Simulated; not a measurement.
# ErS, PBE with spin-orbit coupling: a self-consistent calculation at fixed positions

Program: an electronic-structure code (development build), plane waves with its own PAW datasets. The cell is a known structure type with other elements put in, at an estimated volume. It was generated, and needn't be a real material.

## Input

Lengths are in Å, energies in eV and positions fractional. Keys for the starting density, mixing and convergence are left out.

```yaml
crystal:
  lattice:
    - [0.0, 2.796591, 2.796591]
    - [2.796591, 0.0, 2.796591]
    - [2.796591, 2.796591, 0.0]
  atoms:
    - { symbol: Er, position: [0.0, 0.0, 0.0], spin: 3, spin_axis: [0.34594, -0.65206, -0.67464] }
    - { symbol: S, position: [0.5, 0.5, 0.5] }
kpoints:
  mp_grid: { grid: [6, 6, 6], shift: [0.0, 0.0, 0.0] }
magnetization:
  noncollinear: true
  spin_orbit: true
scf:
  occupations: { method: gaussian, width: 0.0116 }
hamiltonian:
  pseudopotentials: { kind: paw_fr }
  xc: pbe
basis:
  ecutwfc: 420
```

## Result

- Free energy: -13007.6737 eV per cell, -6503.8368 eV per atom (its zero depends on the PAW datasets)
- Energy extrapolated to zero smearing: -13007.6735 eV per cell
- Valence electrons: 28
- k-points at the start of the run: 112
- Spin: spinor wavefunctions
- Total spin moment of the cell: about (0.0, -1.8, -0.7) μB

Electrons near each atom are the smooth valence density's integral over a sphere (radii in Å: Er 1.40, S 1.32). The spheres may overlap, only waves up to 11 Å⁻¹ are summed, and the values aren't ionic charges. The spin moments are the program's own, under a smooth weight round each atom that overlaps its neighbours', so an atom can show some of a neighbour's spin and they needn't add up to the total.

| Atom | Electrons | Spin moment (x, y, z), μB |
|---|---|---|
| Er 1 | 19.98 | 0.04, -1.85, -0.66 |
| S 2 | 5.46 | 0.00, 0.01, 0.00 |

Long-wave Fourier components of the smooth valence density, as its integral over the cell times exp(-iG·r), in electrons:

| h k l | d, Å | Re | Im |
|---|---|---|---|
| 0 0 1 | 3.229 | 12.2 | 0.00 |
| 0 1 0 | 3.229 | 12.2 | 0.00 |
| 1 0 0 | 3.229 | 12.2 | 0.00 |
| 1 1 1 | 3.229 | 12.2 | 0.00 |
| 0 1 1 | 2.797 | 16.2 | 0.00 |
| 1 0 1 | 2.797 | 16.2 | 0.00 |
| 1 1 0 | 2.797 | 16.2 | 0.00 |
| 0 1 -1 | 1.978 | 10.9 | 0.00 |
| 1 0 -1 | 1.978 | 10.9 | 0.00 |
| 1 1 2 | 1.978 | 10.9 | 0.00 |
| 1 -1 0 | 1.978 | 10.9 | 0.00 |
| 1 2 1 | 1.978 | 10.9 | 0.00 |
| 2 1 1 | 1.978 | 10.9 | 0.00 |
| 0 1 2 | 1.686 | 7.98 | 0.00 |

This state isn't known to be the ground state. An open f shell has many self-consistent states, and a run often ends in a higher one.
